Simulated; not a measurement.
# Cl6K2Pd, a composed functional: a self-consistent calculation at fixed positions

Program: an electronic-structure code (development build), plane waves with its own PAW datasets. The cell matches entry 2107185 of the Crystallography Open Database, at 1.049 times its volume per atom.

## Input

Lengths are in Å, energies in eV and positions fractional. Keys for the starting density, mixing and convergence are left out.

```yaml
crystal:
  lattice:
    - [0.0, 4.895988, 4.895988]
    - [4.895988, 0.0, 4.895988]
    - [4.895988, 4.895988, 0.0]
  atoms:
    - { symbol: Cl, position: [0.76037, 0.23963, 0.23963] }
    - { symbol: Cl, position: [0.23963, 0.76037, 0.23963] }
    - { symbol: Cl, position: [0.23963, 0.76037, 0.76037] }
    - { symbol: Cl, position: [0.76037, 0.23963, 0.76037] }
    - { symbol: Cl, position: [0.23963, 0.23963, 0.76037] }
    - { symbol: Cl, position: [0.76037, 0.76037, 0.23963] }
    - { symbol: K, position: [0.25, 0.25, 0.25] }
    - { symbol: K, position: [0.75, 0.75, 0.75] }
    - { symbol: Pd, position: [0.0, 0.0, 0.0] }
kpoints:
  mp_grid: { grid: [3, 3, 3], shift: [0.0, 0.0, 0.0] }
magnetization:
  spin_polarized: false
scf:
  occupations: { method: gaussian, width: 0.0342 }
  lower_state_search: "off"
hamiltonian:
  pseudopotentials: { kind: paw }
  xc: { exchange: r2scan, correlation: pbe }
basis:
  ecutwfc: 500
```

## Result

- Free energy: -16584.8595 eV per cell, -1842.7622 eV per atom (its zero depends on the PAW datasets)
- Energy extrapolated to zero smearing: -16584.8595 eV per cell
- Valence electrons: 78
- k-points at the start of the run: 4
- Spin: not polarised

Electrons near each atom are the smooth valence density's integral over a sphere (radii in Å: Cl 1.28, K 1.40, Pd 1.40). The spheres may overlap, only waves up to 11 Å⁻¹ are summed, and the values aren't ionic charges.

| Atom | Electrons |
|---|---|
| Cl 1 | 6.22 |
| Cl 2 | 6.22 |
| Cl 3 | 6.22 |
| Cl 4 | 6.22 |
| Cl 5 | 6.22 |
| Cl 6 | 6.22 |
| K 7 | 7.80 |
| K 8 | 7.80 |
| Pd 9 | 17.38 |

Long-wave Fourier components of the smooth valence density, as its integral over the cell times exp(-iG·r), in electrons:

| h k l | d, Å | Re | Im |
|---|---|---|---|
| 0 1 0 | 5.653 | 17.8 | 0.00 |
| 1 0 0 | 5.653 | 17.8 | 0.00 |
| 1 1 1 | 5.653 | 17.8 | 0.00 |
| 0 0 1 | 5.653 | 17.8 | 0.00 |
| 0 1 1 | 4.896 | 12.0 | 0.00 |
| 1 0 1 | 4.896 | 12.0 | 0.00 |
| 1 1 0 | 4.896 | 12.0 | 0.00 |
| 1 2 1 | 3.462 | 15.5 | 0.00 |
| 2 1 1 | 3.462 | 15.5 | 0.00 |
| 0 1 -1 | 3.462 | 15.5 | 0.00 |
| 1 0 -1 | 3.462 | 15.5 | 0.00 |
| 1 1 2 | 3.462 | 15.5 | 0.00 |
| 1 -1 0 | 3.462 | 15.5 | 0.00 |
| 0 2 1 | 2.952 | 10.9 | 0.00 |

This state isn't known to be the ground state.
